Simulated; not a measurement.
# Sr4Zn2N4, r2SCAN: a self-consistent calculation at fixed positions

Program: an electronic-structure code (development build), plane waves with its own PAW datasets. The cell is strained, with displaced atoms. It was generated, and needn't be a real material.

## Input

Lengths are in Å, energies in eV and positions fractional. Keys for the starting density, mixing and convergence are left out.

```yaml
crystal:
  lattice:
    - [-0.092977, 7.792748, -0.06234]
    - [3.755095, -0.046488, 0.039601]
    - [1.787897, 1.977212, -6.146219]
  atoms:
    - { symbol: Sr, position: [0.155805, 0.332265, 0.322061] }
    - { symbol: Sr, position: [0.671026, 0.333411, 0.312508] }
    - { symbol: Sr, position: [0.33279, 0.69942, 0.673646] }
    - { symbol: Sr, position: [0.850661, 0.662654, 0.670825] }
    - { symbol: Zn, position: [0.000745, 0.986939, 0.992069] }
    - { symbol: Zn, position: [0.492825, 0.014344, 0.002516] }
    - { symbol: "N", position: [0.070948, 0.163709, 0.699231] }
    - { symbol: "N", position: [0.58123, 0.167613, 0.693579] }
    - { symbol: "N", position: [0.421307, 0.860197, 0.292963] }
    - { symbol: "N", position: [0.921969, 0.847674, 0.286887] }
kpoints:
  mp_grid: { grid: [3, 5, 3], shift: [0.5, 0.5, 0.0] }
magnetization:
  spin_polarized: false
scf:
  occupations: { method: fermi_dirac }
  lower_state_search: "off"
hamiltonian:
  pseudopotentials: { kind: paw }
  xc: r2scan
basis:
  ecutwfc: 500
```

## Result

- Free energy: -22417.5973 eV per cell, -2241.7597 eV per atom (its zero depends on the PAW datasets)
- Energy extrapolated to zero smearing: -22417.5968 eV per cell
- Valence electrons: 84
- k-points at the start of the run: 23
- Spin: not polarised

Electrons near each atom are the smooth valence density's integral over a sphere (radii in Å: Sr 1.40, Zn 1.40, N 1.02). The spheres may overlap, only waves up to 11 Å⁻¹ are summed, and the values aren't ionic charges.

| Atom | Electrons |
|---|---|
| Sr 1 | 8.19 |
| Sr 2 | 8.18 |
| Sr 3 | 8.18 |
| Sr 4 | 8.19 |
| Zn 5 | 12.15 |
| Zn 6 | 12.00 |
| N 7 | 4.90 |
| N 8 | 4.78 |
| N 9 | 4.87 |
| N 10 | 4.87 |

Long-wave Fourier components of the smooth valence density, as the integral over the cell of the density times exp(-iG·r), in electrons:

| h k l | d, Å | Re | Im |
|---|---|---|---|
| 1 0 0 | 7.392 | 1.62 | -0.38 |
| 0 0 1 | 6.149 | 1.85 | -0.32 |
| 1 0 1 | 5.693 | 0.10 | 0.66 |
| 1 0 -1 | 4.129 | -1.08 | -1.15 |
| 2 0 1 | 3.731 | 14.7 | 1.69 |
| 2 0 0 | 3.696 | 17.9 | 1.20 |
| 0 1 0 | 3.611 | 17.1 | -0.26 |
| 0 1 1 | 3.569 | 15.1 | 0.27 |
| 1 -1 0 | 3.393 | -2.10 | -2.89 |
| 1 1 1 | 3.314 | 0.53 | 2.59 |
| 1 0 2 | 3.222 | -0.31 | 0.25 |
| 1 -1 -1 | 3.123 | 0.55 | -1.46 |
| 1 1 0 | 3.114 | -0.02 | 0.01 |
| 0 0 2 | 3.074 | -7.40 | -1.31 |

This state isn't known to be the ground state.
